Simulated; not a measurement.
# Ge2Zn2Na4, r2SCAN: a self-consistent calculation at fixed positions

Program: an electronic-structure code (development build), plane waves with its own PAW datasets. The cell is a known structure type with other elements put in, then strained and with its atoms displaced. It was generated, and needn't be a real material.

## Input

Lengths are in Å, energies in eV and positions fractional. Keys for the starting density, mixing and convergence are left out.

```yaml
crystal:
  lattice:
    - [0.000115, 5.567906, -0.002493]
    - [5.552157, 0.000115, 0.000955]
    - [2.775195, 2.786467, -5.495876]
  atoms:
    - { symbol: Ge, position: [0.482212, 0.485319, 0.017767] }
    - { symbol: Ge, position: [0.261245, 0.775238, 0.478767] }
    - { symbol: Zn, position: [0.995171, 0.001458, 0.006692] }
    - { symbol: Zn, position: [0.75633, 0.26247, 0.487541] }
    - { symbol: Na, position: [0.386892, 0.38027, 0.748888] }
    - { symbol: Na, position: [0.605866, 0.138149, 0.24074] }
    - { symbol: Na, position: [0.874233, 0.862017, 0.754644] }
    - { symbol: Na, position: [0.151922, 0.610939, 0.249849] }
kpoints:
  mp_grid: { grid: [4, 4, 4], shift: [0.5, 0.0, 0.0] }
magnetization:
  spin_polarized: false
scf:
  occupations: { method: fermi_dirac, width: 0.0194 }
  lower_state_search: "off"
hamiltonian:
  pseudopotentials: { kind: paw }
  xc: r2scan
basis:
  ecutwfc: 500
```

## Result

- Free energy: -21200.4677 eV per cell, -2650.0585 eV per atom (its zero depends on the PAW datasets)
- Energy extrapolated to zero smearing: -21200.4656 eV per cell
- Valence electrons: 88
- k-points at the start of the run: 32
- Spin: not polarised

Electrons near each atom are the smooth valence density's integral over a sphere (radii in Å: Ge 1.40, Zn 1.40, Na 1.40). The spheres may overlap, only waves up to 11 Å⁻¹ are summed, and the values aren't ionic charges.

| Atom | Electrons |
|---|---|
| Ge 1 | 12.91 |
| Ge 2 | 12.83 |
| Zn 3 | 11.09 |
| Zn 4 | 11.11 |
| Na 5 | 8.69 |
| Na 6 | 8.89 |
| Na 7 | 8.67 |
| Na 8 | 8.86 |

Long-wave Fourier components of the smooth valence density, as its integral over the cell times exp(-iG·r), in electrons:

| h k l | d, Å | Re | Im |
|---|---|---|---|
| 0 0 1 | 5.495 | 0.71 | -4.28 |
| 1 0 1 | 4.969 | -4.25 | 3.25 |
| 1 0 0 | 4.965 | -4.14 | -3.81 |
| 0 1 0 | 4.956 | -2.17 | 0.07 |
| 0 1 1 | 4.955 | -3.12 | -1.85 |
| 1 1 1 | 3.932 | 0.01 | 2.72 |
| 1 -1 0 | 3.931 | 0.44 | -1.23 |
| 1 -1 1 | 3.199 | 38.1 | 28.8 |
| 1 1 2 | 3.198 | 37.5 | -26.9 |
| 1 1 0 | 3.197 | 37.4 | 25.8 |
| 1 -1 -1 | 3.196 | 35.9 | -25.5 |
| 1 0 2 | 3.062 | 1.60 | 1.50 |
| 1 0 -1 | 3.059 | 1.60 | -1.15 |
| 0 1 -1 | 3.058 | -0.83 | -3.01 |

This state isn't known to be the ground state.
